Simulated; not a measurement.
# KCd4P3, PBE: a self-consistent calculation at fixed positions

Program: an electronic-structure code (development build), plane waves with its own PAW datasets. The cell is a slab in vacuum. It was generated, and needn't be a real material.

## Input

Lengths are in Å, energies in eV and positions fractional. Keys for the starting density, mixing and convergence are left out.

```yaml
crystal:
  lattice:
    - [4.21922, 0.0, 0.0]
    - [-2.192336, -11.447988, 0.0]
    - [0.0, 0.0, 11.750804]
  atoms:
    - { symbol: K, position: [0.097785, 0.532023, 0.282074] }
    - { symbol: Cd, position: [0.941149, 0.288626, 0.102938] }
    - { symbol: Cd, position: [0.654475, 0.746765, 0.145941] }
    - { symbol: Cd, position: [0.259113, 0.905292, 0.038211] }
    - { symbol: Cd, position: [0.34615, 0.120852, 0.208128] }
    - { symbol: P, position: [0.173306, 0.693284, 0.055072] }
    - { symbol: P, position: [0.462133, 0.338508, 0.187321] }
    - { symbol: P, position: [0.796141, 0.015698, 0.121927] }
kpoints:
  mp_grid: { grid: [4, 2, 1], shift: [0.5, 0.0, 0.0] }
magnetization:
  spin_polarized: false
scf:
  occupations: { method: fermi_dirac }
  lower_state_search: "off"
hamiltonian:
  pseudopotentials: { kind: paw }
  xc: pbe
basis:
  ecutwfc: 420
```

## Result

- Free energy: -36820.8854 eV per cell, -4602.6107 eV per atom (its zero depends on the PAW datasets)
- Energy extrapolated to zero smearing: -36820.8829 eV per cell
- Valence electrons: 104
- k-points at the start of the run: 4
- Spin: not polarised

Electrons near each atom are the smooth valence density's integral over a sphere (radii in Å: K 1.40, Cd 1.40, P 1.39). The spheres may overlap, only waves up to 11 Å⁻¹ are summed, and the values aren't ionic charges.

| Atom | Electrons |
|---|---|
| K 1 | 7.83 |
| Cd 2 | 18.84 |
| Cd 3 | 18.88 |
| Cd 4 | 18.80 |
| Cd 5 | 18.77 |
| P 6 | 4.55 |
| P 7 | 4.58 |
| P 8 | 4.40 |

Long-wave Fourier components of the smooth valence density, as its integral over the cell times exp(-iG·r), in electrons:

| h k l | d, Å | Re | Im |
|---|---|---|---|
| 0 0 1 | 11.751 | 59.3 | -68.0 |
| 0 1 0 | 11.448 | 17.3 | -0.32 |
| 0 1 1 | 8.200 | 10.1 | -0.82 |
| 0 1 -1 | 8.200 | 24.0 | 12.2 |
| 0 0 2 | 5.875 | -5.94 | -57.8 |
| 0 2 0 | 5.724 | -19.9 | 3.66 |
| 0 1 2 | 5.227 | 5.98 | 0.64 |
| 0 1 -2 | 5.227 | 9.57 | 26.0 |
| 0 2 1 | 5.146 | -27.2 | 29.8 |
| 0 2 -1 | 5.146 | -8.66 | 1.82 |
| 1 -1 0 | 4.155 | -9.03 | -3.63 |
| 1 0 0 | 4.144 | 0.29 | -14.2 |
| 0 2 2 | 4.100 | 5.14 | 55.1 |
| 0 2 -2 | 4.100 | -7.51 | 0.32 |

This state isn't known to be the ground state.
